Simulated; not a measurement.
# TeSm, a composed functional: a self-consistent calculation at fixed positions

Program: an electronic-structure code (development build), plane waves with its own PAW datasets. The cell is a known structure type with other elements put in, at an estimated volume. It was generated, and needn't be a real material.

## Input

Lengths are in Å, energies in eV and positions fractional. Keys for the starting density, mixing and convergence are left out.

```yaml
crystal:
  lattice:
    - [0.0, 3.107589, 3.107589]
    - [3.107589, 0.0, 3.107589]
    - [3.107589, 3.107589, 0.0]
  atoms:
    - { symbol: Te, position: [0.25, 0.25, 0.25] }
    - { symbol: Sm, position: [0.0, 0.0, 0.0] }
kpoints:
  mp_grid: { grid: [5, 5, 5], shift: [0.0, 0.0, 0.0] }
magnetization:
  spin_polarized: false
scf:
  occupations: { method: fermi_dirac }
  lower_state_search: standard
hamiltonian:
  pseudopotentials: { kind: paw }
  xc: { exchange: r2scan, correlation: pbesol }
basis:
  ecutwfc: 500
```

## Result

- Free energy: -15269.5219 eV per cell, -7634.7610 eV per atom (its zero depends on the PAW datasets)
- Energy extrapolated to zero smearing: -15269.4586 eV per cell
- Valence electrons: 32
- k-points at the start of the run: 63 (the crystal's symmetry wasn't imposed)
- Spin: not polarised

Electrons near each atom are the smooth valence density's integral over a sphere (radii in Å: Te 1.40, Sm 1.40). The spheres may overlap, only waves up to 11 Å⁻¹ are summed, and the values aren't ionic charges.

| Atom | Electrons |
|---|---|
| Te 1 | 14.65 |
| Sm 2 | 14.09 |

Long-wave Fourier components of the smooth valence density, as the integral over the cell of the density times exp(-iG·r), in electrons:

| h k l | d, Å | Re | Im |
|---|---|---|---|
| 1 1 1 | 3.588 | 10.1 | 10.9 |
| 0 0 1 | 3.588 | 10.1 | -10.9 |
| 0 1 0 | 3.588 | 10.2 | -10.9 |
| 1 0 0 | 3.588 | 10.1 | -10.9 |
| 0 1 1 | 3.108 | -0.72 | 0.01 |
| 1 0 1 | 3.108 | -0.72 | -0.01 |
| 1 1 0 | 3.108 | -0.72 | 0.01 |
| 1 2 1 | 2.197 | 12.8 | -0.01 |
| 2 1 1 | 2.197 | 12.8 | 0.00 |
| 1 1 2 | 2.197 | 12.8 | 0.00 |
| 1 -1 0 | 2.197 | 12.8 | 0.01 |
| 0 1 -1 | 2.197 | 12.8 | -0.01 |
| 1 0 -1 | 2.197 | 12.8 | 0.00 |
| 0 1 2 | 1.874 | 4.53 | 5.39 |

This state isn't known to be the ground state. Spin polarisation was switched off, and a magnetic state may lie much lower.
